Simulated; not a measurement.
# Br6C2H2, revPBE: a self-consistent calculation at fixed positions

Program: an electronic-structure code (development build), plane waves with its own PAW datasets. The cell is strained, with displaced atoms. It was generated, and needn't be a real material.

## Input

Lengths are in Å, energies in eV and positions fractional. Keys for the starting density, mixing and convergence are left out.

```yaml
crystal:
  lattice:
    - [6.081832, -0.161101, -0.029798]
    - [-3.180433, 5.366236, -0.037834]
    - [-0.033759, -0.068985, 7.071609]
  atoms:
    - { symbol: Br, position: [0.697299, 0.626583, 0.01093] }
    - { symbol: Br, position: [0.076736, 0.694983, 0.496049] }
    - { symbol: Br, position: [0.364407, 0.062611, 0.00015] }
    - { symbol: Br, position: [0.310517, 0.369416, 0.502258] }
    - { symbol: Br, position: [0.946069, 0.318372, 0.013884] }
    - { symbol: Br, position: [0.629639, 0.941315, 0.50509] }
    - { symbol: C, position: [0.671431, 0.337355, 0.083531] }
    - { symbol: C, position: [0.316999, 0.666399, 0.574706] }
    - { symbol: H, position: [0.647639, 0.325449, 0.236838] }
    - { symbol: H, position: [0.328618, 0.659539, 0.735912] }
kpoints:
  mp_grid: { grid: [4, 4, 3], shift: [0.0, 0.5, 0.0] }
magnetization:
  spin_polarized: false
scf:
  occupations: { method: fermi_dirac }
  lower_state_search: "off"
hamiltonian:
  pseudopotentials: { kind: paw }
  xc: revpbe
basis:
  ecutwfc: 420
```

## Result

- Free energy: -17258.8291 eV per cell, -1725.8829 eV per atom (its zero depends on the PAW datasets)
- Energy extrapolated to zero smearing: -17258.8291 eV per cell
- Valence electrons: 52
- k-points at the start of the run: 24
- Spin: not polarised

Electrons near each atom are the smooth valence density's integral over a sphere (radii in Å: Br 1.40, C 1.06, H 0.66). The spheres may overlap, only waves up to 11 Å⁻¹ are summed, and the values aren't ionic charges.

| Atom | Electrons |
|---|---|
| Br 1 | 6.38 |
| Br 2 | 6.64 |
| Br 3 | 6.37 |
| Br 4 | 6.27 |
| Br 5 | 6.37 |
| Br 6 | 6.36 |
| C 7 | 4.46 |
| C 8 | 4.52 |
| H 9 | 0.88 |
| H 10 | 0.82 |

Long-wave Fourier components of the smooth valence density, as its integral over the cell times exp(-iG·r), in electrons:

| h k l | d, Å | Re | Im |
|---|---|---|---|
| 0 0 1 | 7.070 | -0.14 | -0.97 |
| 1 -1 0 | 5.391 | -5.85 | -0.41 |
| 0 1 0 | 5.279 | -5.58 | -0.07 |
| 1 0 0 | 5.149 | -4.84 | -0.89 |
| 1 -1 1 | 4.289 | -3.17 | -10.2 |
| 1 -1 -1 | 4.285 | 4.23 | -10.2 |
| 0 1 -1 | 4.272 | 3.22 | -10.2 |
| 1 0 -1 | 4.200 | -3.54 | 10.1 |
| 0 1 1 | 4.190 | -4.07 | -8.96 |
| 1 0 1 | 4.126 | 4.38 | 9.49 |
| 0 0 2 | 3.535 | 22.9 | -6.16 |
| 1 -2 0 | 3.118 | -1.87 | 0.57 |
| 2 -1 0 | 3.038 | -2.07 | 0.94 |
| 1 1 0 | 2.978 | -1.74 | 0.21 |

This state isn't known to be the ground state.
